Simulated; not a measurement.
# Hf4C2Se2, PBE: a self-consistent calculation at fixed positions

Program: an electronic-structure code (development build), plane waves with its own PAW datasets. The cell is a known structure type with other elements put in, at an estimated volume. It was generated, and needn't be a real material.

## Input

Lengths are in Å, energies in eV and positions fractional. Keys for the starting density, mixing and convergence are left out.

```yaml
crystal:
  lattice:
    - [1.792975, 3.105522, 0.0]
    - [-1.792975, 3.105522, 0.0]
    - [0.0, 0.0, 12.787355]
  atoms:
    - { symbol: Hf, position: [0.33333, 0.33334, 0.099] }
    - { symbol: Hf, position: [0.66666, 0.66667, 0.599] }
    - { symbol: Hf, position: [0.33333, 0.33334, 0.401] }
    - { symbol: Hf, position: [0.66667, 0.66667, 0.901] }
    - { symbol: C, position: [0.0, 0.0, 0.0] }
    - { symbol: C, position: [0.0, 0.0, 0.5] }
    - { symbol: Se, position: [0.66667, 0.66666, 0.25] }
    - { symbol: Se, position: [0.33334, 0.33333, 0.75] }
kpoints:
  mp_grid: { grid: [6, 6, 2], shift: [0.0, 0.0, 0.5] }
magnetization:
  spin_polarized: false
scf:
  occupations: { method: cold, width: 0.2729 }
  lower_state_search: "off"
hamiltonian:
  pseudopotentials: { kind: paw }
  xc: pbe
basis:
  ecutwfc: 420
```

## Result

- Free energy: -74333.7403 eV per cell, -9291.7175 eV per atom (its zero depends on the PAW datasets)
- Energy extrapolated to zero smearing: -74333.7349 eV per cell
- Valence electrons: 144
- k-points at the start of the run: 7
- Spin: not polarised

Electrons near each atom are the smooth valence density's integral over a sphere (radii in Å: Hf 1.40, C 1.06, Se 1.40). The spheres may overlap, only waves up to 11 Å⁻¹ are summed, and the values aren't ionic charges.

| Atom | Electrons |
|---|---|
| Hf 1 | 23.91 |
| Hf 2 | 23.91 |
| Hf 3 | 23.91 |
| Hf 4 | 23.91 |
| C 5 | 3.69 |
| C 6 | 3.69 |
| Se 7 | 15.25 |
| Se 8 | 15.25 |

Long-wave Fourier components of the smooth valence density, as its integral over the cell times exp(-iG·r), in electrons:

| h k l | d, Å | Re | Im |
|---|---|---|---|
| 0 0 2 | 6.394 | 8.34 | 0.00 |
| 0 0 4 | 3.197 | -29.3 | 0.00 |
| 0 1 0 | 3.106 | -41.6 | 0.00 |
| 1 0 0 | 3.106 | -41.6 | 0.00 |
| 1 1 0 | 3.106 | -41.6 | 0.00 |
| 0 1 1 | 3.018 | -16.2 | 0.00 |
| 0 1 -1 | 3.018 | 16.2 | 0.00 |
| 1 0 1 | 3.018 | -16.2 | 0.00 |
| 1 0 -1 | 3.018 | 16.2 | 0.00 |
| 1 1 1 | 3.018 | 16.2 | 0.00 |
| 1 1 -1 | 3.018 | -16.2 | 0.00 |
| 0 1 2 | 2.793 | 4.12 | 0.00 |
| 0 1 -2 | 2.793 | 4.12 | 0.00 |
| 1 0 2 | 2.793 | 4.12 | 0.00 |

This state isn't known to be the ground state.
